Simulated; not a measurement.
# NEr, r2SCAN: a self-consistent calculation at fixed positions

Program: an electronic-structure code (development build), plane waves with its own PAW datasets. The cell is a known structure type with other elements put in, at an estimated volume. It was generated, and needn't be a real material.

## Input

Lengths are in Å, energies in eV and positions fractional. Keys for the starting density, mixing and convergence are left out.

```yaml
crystal:
  lattice:
    - [0.0, 2.445039, 2.445039]
    - [2.445039, 0.0, 2.445039]
    - [2.445039, 2.445039, 0.0]
  atoms:
    - { symbol: "N", position: [0.5, 0.5, 0.5] }
    - { symbol: Er, position: [0.0, 0.0, 0.0] }
kpoints:
  mp_grid: { grid: [6, 6, 6], shift: [0.0, 0.0, 0.0] }
magnetization:
  spin_polarized: false
scf:
  occupations: { method: fermi_dirac }
  lower_state_search: standard
hamiltonian:
  pseudopotentials: { kind: paw }
  xc: r2scan
basis:
  ecutwfc: 500
```

## Result

- Free energy: -12484.6537 eV per cell, -6242.3268 eV per atom (its zero depends on the PAW datasets)
- Energy extrapolated to zero smearing: -12484.4852 eV per cell
- Valence electrons: 27
- k-points at the start of the run: 112 (the crystal's symmetry wasn't imposed)
- Spin: not polarised

Electrons near each atom are the smooth valence density's integral over a sphere (radii in Å: N 1.02, Er 1.40). The spheres may overlap, only waves up to 11 Å⁻¹ are summed, and the values aren't ionic charges.

| Atom | Electrons |
|---|---|
| N 1 | 4.82 |
| Er 2 | 20.05 |

Long-wave Fourier components of the smooth valence density, as its integral over the cell times exp(-iG·r), in electrons:

| h k l | d, Å | Re | Im |
|---|---|---|---|
| 0 0 1 | 2.823 | 10.6 | 0.00 |
| 0 1 0 | 2.823 | 10.6 | 0.00 |
| 1 0 0 | 2.823 | 10.6 | 0.00 |
| 1 1 1 | 2.823 | 10.6 | 0.00 |
| 0 1 1 | 2.445 | 15.3 | 0.00 |
| 1 0 1 | 2.445 | 15.3 | 0.00 |
| 1 1 0 | 2.445 | 15.3 | 0.00 |
| 1 2 1 | 1.729 | 9.84 | 0.00 |
| 2 1 1 | 1.729 | 9.84 | 0.00 |
| 0 1 -1 | 1.729 | 9.84 | 0.00 |
| 1 0 -1 | 1.729 | 9.84 | 0.00 |
| 1 1 2 | 1.729 | 9.84 | 0.00 |
| 1 -1 0 | 1.729 | 9.84 | 0.00 |
| 0 1 2 | 1.474 | 5.50 | 0.00 |

This state isn't known to be the ground state.
